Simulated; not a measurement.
# Na2H6GeSi6, a composed functional: a self-consistent calculation at fixed positions

Program: an electronic-structure code (development build), plane waves with its own PAW datasets. The cell is a known structure type with other elements put in, at an estimated volume. It was generated, and needn't be a real material.

## Input

Lengths are in Å, energies in eV and positions fractional. Keys for the starting density, mixing and convergence are left out.

```yaml
crystal:
  lattice:
    - [3.200487, 1.847807, 5.088005]
    - [-3.200487, 1.847807, 5.088005]
    - [0.0, -3.695602, 5.088005]
  atoms:
    - { symbol: Na, position: [0.3322, 0.3322, 0.3322] }
    - { symbol: Na, position: [0.6678, 0.6678, 0.6678] }
    - { symbol: H, position: [0.410708, 0.174656, 0.858802] }
    - { symbol: H, position: [0.858802, 0.410708, 0.174656] }
    - { symbol: H, position: [0.174656, 0.858802, 0.410708] }
    - { symbol: H, position: [0.589292, 0.825344, 0.141198] }
    - { symbol: H, position: [0.141198, 0.589292, 0.825344] }
    - { symbol: H, position: [0.825344, 0.141198, 0.589292] }
    - { symbol: Ge, position: [0.0, 0.0, 0.0] }
    - { symbol: Si, position: [0.3692, 0.0837, 0.7886] }
    - { symbol: Si, position: [0.7886, 0.3692, 0.0837] }
    - { symbol: Si, position: [0.0837, 0.7886, 0.3692] }
    - { symbol: Si, position: [0.6308, 0.9163, 0.2114] }
    - { symbol: Si, position: [0.2114, 0.6308, 0.9163] }
    - { symbol: Si, position: [0.9163, 0.2114, 0.6308] }
kpoints:
  mp_grid: { grid: [4, 4, 4], shift: [0.5, 0.5, 0.5] }
magnetization:
  spin_polarized: false
scf:
  occupations: { method: fermi_dirac }
  lower_state_search: "off"
hamiltonian:
  pseudopotentials: { kind: paw }
  xc: { exchange: { slater: 0.67, rpbe: 0.33 }, correlation: pbesol }
basis:
  ecutwfc: 420
```

## Result

- Free energy: -10885.6691 eV per cell, -725.7113 eV per atom (its zero depends on the PAW datasets)
- Energy extrapolated to zero smearing: -10885.5720 eV per cell
- Valence electrons: 62
- k-points at the start of the run: 12
- Spin: not polarised

Electrons near each atom are the smooth valence density's integral over a sphere (radii in Å: Na 1.40, H 0.66, Ge 1.40, Si 1.40). The spheres may overlap, only waves up to 11 Å⁻¹ are summed, and the values aren't ionic charges.

| Atom | Electrons |
|---|---|
| Na 1 | 8.82 |
| Na 2 | 8.82 |
| H 3 | 1.01 |
| H 4 | 1.01 |
| H 5 | 1.01 |
| H 6 | 1.01 |
| H 7 | 1.01 |
| H 8 | 1.01 |
| Ge 9 | 14.15 |
| Si 10 | 3.91 |
| Si 11 | 3.91 |
| Si 12 | 3.91 |
| Si 13 | 3.91 |
| Si 14 | 3.91 |
| Si 15 | 3.91 |

Long-wave Fourier components of the smooth valence density, as its integral over the cell times exp(-iG·r), in electrons:

| h k l | d, Å | Re | Im |
|---|---|---|---|
| 0 0 1 | 5.210 | 6.88 | 0.00 |
| 0 1 0 | 5.210 | 6.88 | 0.00 |
| 1 0 0 | 5.210 | 6.88 | 0.00 |
| 1 1 1 | 5.088 | 23.8 | 0.00 |
| 0 1 1 | 4.485 | 4.96 | 0.00 |
| 1 0 1 | 4.485 | 4.96 | 0.00 |
| 1 1 0 | 4.485 | 4.96 | 0.00 |
| 1 -1 0 | 3.200 | 18.3 | 0.00 |
| 0 1 -1 | 3.200 | 18.3 | 0.00 |
| 1 0 -1 | 3.200 | 18.3 | 0.00 |
| 1 2 1 | 3.143 | 2.25 | 0.00 |
| 2 1 1 | 3.143 | 2.25 | 0.00 |
| 1 1 2 | 3.143 | 2.25 | 0.00 |
| 1 1 -1 | 2.727 | 1.98 | 0.00 |

This state isn't known to be the ground state.
